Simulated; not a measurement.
# Cs2Cl6Rb2, Hartree-Fock: a self-consistent calculation at fixed positions

Program: an electronic-structure code (development build), plane waves with its own PAW datasets. The cell is a known structure type with other elements put in, at an estimated volume. It was generated, and needn't be a real material.

## Input

Lengths are in Å, energies in eV and positions fractional. Keys for the starting density, mixing and convergence are left out.

```yaml
crystal:
  lattice:
    - [7.953945, 0.0, 0.0]
    - [-3.976972, 6.88832, 0.0]
    - [0.0, 0.0, 6.757454]
  atoms:
    - { symbol: Cs, position: [0.3333, 0.6667, 0.75] }
    - { symbol: Cs, position: [0.6666, 0.3333, 0.25] }
    - { symbol: Cl, position: [0.1653, 0.8347, 0.25] }
    - { symbol: Cl, position: [0.3306, 0.1653, 0.75] }
    - { symbol: Cl, position: [0.1653, 0.3306, 0.25] }
    - { symbol: Cl, position: [0.8347, 0.1653, 0.75] }
    - { symbol: Cl, position: [0.6694, 0.8347, 0.25] }
    - { symbol: Cl, position: [0.8347, 0.6694, 0.75] }
    - { symbol: Rb, position: [0.0, 0.0, 0.0] }
    - { symbol: Rb, position: [0.0, 0.0, 0.5] }
kpoints:
  mp_grid: { grid: [2, 2, 2], shift: [0, 0, 0] }
magnetization:
  spin_polarized: false
scf:
  occupations: { method: methfessel_paxton, width: 0.1726 }
hamiltonian:
  pseudopotentials: { kind: paw }
  xc: hf
basis:
  ecutwfc: 420
```

## Result

The hybrid ran on the mesh above. Its free energy and density were then corrected to a 3×3×3 mesh, by adding the change that a PBE run showed between the two meshes.

- Free energy: -24062.3510 eV per cell, -2406.2351 eV per atom (its zero depends on the PAW datasets)
- Valence electrons: 78
- k-points at the start of the run: 6
- Spin: not polarised

Electrons near each atom are the smooth valence density's integral over a sphere (radii in Å: Cs 1.40, Cl 1.28, Rb 1.40). The spheres may overlap, only waves up to 11 Å⁻¹ are summed, and the values aren't ionic charges.

| Atom | Electrons |
|---|---|
| Cs 1 | 6.64 |
| Cs 2 | 6.64 |
| Cl 3 | 6.16 |
| Cl 4 | 6.16 |
| Cl 5 | 6.16 |
| Cl 6 | 6.16 |
| Cl 7 | 6.16 |
| Cl 8 | 6.16 |
| Rb 9 | 7.59 |
| Rb 10 | 7.59 |

Long-wave Fourier components of the smooth valence density, as its integral over the cell times exp(-iG·r), in electrons:

| h k l | d, Å | Re | Im |
|---|---|---|---|
| 0 1 0 | 6.888 | 14.6 | 0.00 |
| 1 0 0 | 6.888 | 14.6 | 0.00 |
| 1 -1 0 | 6.888 | 14.6 | 0.00 |
| 0 1 1 | 4.824 | -0.31 | 0.00 |
| 0 1 -1 | 4.824 | 0.31 | 0.00 |
| 1 0 1 | 4.824 | 0.31 | 0.00 |
| 1 0 -1 | 4.824 | -0.31 | 0.00 |
| 1 -1 1 | 4.824 | -0.31 | 0.00 |
| 1 -1 -1 | 4.824 | 0.31 | 0.00 |
| 1 1 0 | 3.977 | 10.5 | 0.00 |
| 1 -2 0 | 3.977 | 10.5 | 0.00 |
| 2 -1 0 | 3.977 | 10.5 | 0.01 |
| 0 2 0 | 3.444 | -6.64 | 0.00 |
| 2 0 0 | 3.444 | -6.63 | 0.00 |

This state isn't known to be the ground state.
